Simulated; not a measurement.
# Cd2H2, PBE with spin-orbit coupling: a self-consistent calculation at fixed positions

Program: an electronic-structure code (development build), plane waves with its own PAW datasets. The cell is a known structure type with other elements put in, at an estimated volume. It was generated, and needn't be a real material.

## Input

Lengths are in Å, energies in eV and positions fractional. Keys for the starting density, mixing and convergence are left out.

```yaml
crystal:
  lattice:
    - [4.567048, 0.0, 0.0]
    - [0.0, 2.94466, 0.0]
    - [0.0, 0.0, 4.815151]
  atoms:
    - { symbol: Cd, position: [0.25, 0.0, 0.177] }
    - { symbol: Cd, position: [0.75, 0.0, 0.823] }
    - { symbol: H, position: [0.25, 0.5, 0.682] }
    - { symbol: H, position: [0.75, 0.5, 0.318] }
kpoints:
  mp_grid: { grid: [4, 6, 4], shift: [0.5, 0.5, 0.0] }
magnetization:
  noncollinear: true
  spin_orbit: true
scf:
  occupations: { method: gaussian, width: 0.0157 }
hamiltonian:
  pseudopotentials: { kind: paw_fr }
  xc: pbe
basis:
  ecutwfc: 420
```

## Result

- Free energy: -16542.7308 eV per cell, -4135.6827 eV per atom (its zero depends on the PAW datasets)
- Energy extrapolated to zero smearing: -16542.7308 eV per cell
- Valence electrons: 42
- k-points at the start of the run: 18
- Spin: spinor wavefunctions, with every site's spin moment under 0.01 μB

Electrons near each atom are the smooth valence density's integral over a sphere (radii in Å: Cd 1.40, H 0.66). The spheres may overlap, only waves up to 11 Å⁻¹ are summed, and the values aren't ionic charges.

| Atom | Electrons |
|---|---|
| Cd 1 | 18.62 |
| Cd 2 | 18.62 |
| H 3 | 0.51 |
| H 4 | 0.51 |

Long-wave Fourier components of the smooth valence density, as its integral over the cell times exp(-iG·r), in electrons:

| h k l | d, Å | Re | Im |
|---|---|---|---|
| 0 0 1 | 4.815 | 14.2 | 0.00 |
| 1 0 1 | 3.314 | -24.2 | 0.00 |
| 1 0 -1 | 3.314 | 24.2 | 0.00 |
| 0 1 0 | 2.945 | 25.2 | 0.00 |
| 0 1 1 | 2.512 | 10.9 | 0.00 |
| 0 1 -1 | 2.512 | 10.9 | 0.00 |
| 0 0 2 | 2.408 | -14.4 | 0.00 |
| 2 0 0 | 2.284 | -22.4 | 0.00 |
| 1 1 1 | 2.201 | -19.3 | 0.00 |
| 1 1 -1 | 2.201 | 19.3 | 0.00 |
| 1 -1 1 | 2.201 | -19.3 | 0.00 |
| 1 -1 -1 | 2.201 | 19.3 | 0.00 |
| 1 0 2 | 2.130 | -16.5 | 0.00 |
| 1 0 -2 | 2.130 | 16.5 | 0.00 |

This state isn't known to be the ground state.
